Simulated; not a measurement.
# TbSn6Mn6, PBE: a self-consistent calculation at fixed positions

Program: an electronic-structure code (development build), plane waves with its own PAW datasets. The cell is strained, with displaced atoms. It was generated, and needn't be a real material.

## Input

Lengths are in Å, energies in eV and positions fractional. Keys for the starting density, mixing and convergence are left out.

```yaml
crystal:
  lattice:
    - [2.729786, 4.758957, 0.006822]
    - [-2.734474, 4.761663, 0.006394]
    - [0.000699, 0.01245, 8.946297]
  atoms:
    - { symbol: Tb, position: [0.961386, 0.013952, 0.986711] }
    - { symbol: Sn, position: [0.336708, 0.35553, 0.487279] }
    - { symbol: Sn, position: [0.669882, 0.666115, 0.478271] }
    - { symbol: Sn, position: [0.348152, 0.307638, 0.994576] }
    - { symbol: Sn, position: [0.708245, 0.659995, 0.006218] }
    - { symbol: Sn, position: [0.994112, 0.980679, 0.694822] }
    - { symbol: Sn, position: [0.055583, 0.955626, 0.326712] }
    - { symbol: Mn, position: [0.474861, 0.516514, 0.72334] }
    - { symbol: Mn, position: [0.484357, 0.051846, 0.740209] }
    - { symbol: Mn, position: [0.077786, 0.453216, 0.76902] }
    - { symbol: Mn, position: [0.019712, 0.48421, 0.241222] }
    - { symbol: Mn, position: [0.521444, 0.981902, 0.23965] }
    - { symbol: Mn, position: [0.510944, 0.458133, 0.226234] }
kpoints:
  mp_grid: { grid: [4, 4, 2], shift: [0.0, 0.0, 0.5] }
magnetization:
  spin_polarized: false
scf:
  occupations: { method: fermi_dirac }
  lower_state_search: "off"
hamiltonian:
  pseudopotentials: { kind: paw }
  xc: pbe
basis:
  ecutwfc: 420
```

## Result

- Free energy: -69473.5477 eV per cell, -5344.1191 eV per atom (its zero depends on the PAW datasets)
- Energy extrapolated to zero smearing: -69472.7978 eV per cell
- Valence electrons: 193
- k-points at the start of the run: 16
- Spin: not polarised

Electrons near each atom are the smooth valence density's integral over a sphere (radii in Å: Tb 1.40, Sn 1.40, Mn 1.40). The spheres may overlap, only waves up to 11 Å⁻¹ are summed, and the values aren't ionic charges.

| Atom | Electrons |
|---|---|
| Tb 1 | 17.10 |
| Sn 2 | 12.43 |
| Sn 3 | 12.34 |
| Sn 4 | 12.67 |
| Sn 5 | 12.51 |
| Sn 6 | 12.47 |
| Sn 7 | 12.31 |
| Mn 8 | 14.64 |
| Mn 9 | 14.74 |
| Mn 10 | 14.85 |
| Mn 11 | 14.65 |
| Mn 12 | 14.64 |
| Mn 13 | 14.61 |

Long-wave Fourier components of the smooth valence density, as its integral over the cell times exp(-iG·r), in electrons:

| h k l | d, Å | Re | Im |
|---|---|---|---|
| 0 0 1 | 8.946 | 9.69 | -0.81 |
| 1 1 0 | 4.760 | -11.6 | 14.4 |
| 0 1 0 | 4.741 | -10.7 | -6.84 |
| 1 0 0 | 4.737 | -11.0 | -6.09 |
| 0 0 2 | 4.473 | -31.3 | -0.57 |
| 1 1 1 | 4.207 | -6.68 | 6.12 |
| 1 1 -1 | 4.198 | 5.92 | -1.02 |
| 0 1 1 | 4.191 | 12.6 | -2.52 |
| 1 0 1 | 4.189 | 16.9 | 8.20 |
| 0 1 -1 | 4.187 | 0.79 | -8.51 |
| 1 0 -1 | 4.184 | 2.36 | 4.25 |
| 1 1 2 | 3.264 | 5.96 | -8.17 |
| 0 1 2 | 3.256 | 2.74 | 8.79 |
| 1 1 -2 | 3.255 | 3.05 | -1.47 |

This state isn't known to be the ground state.
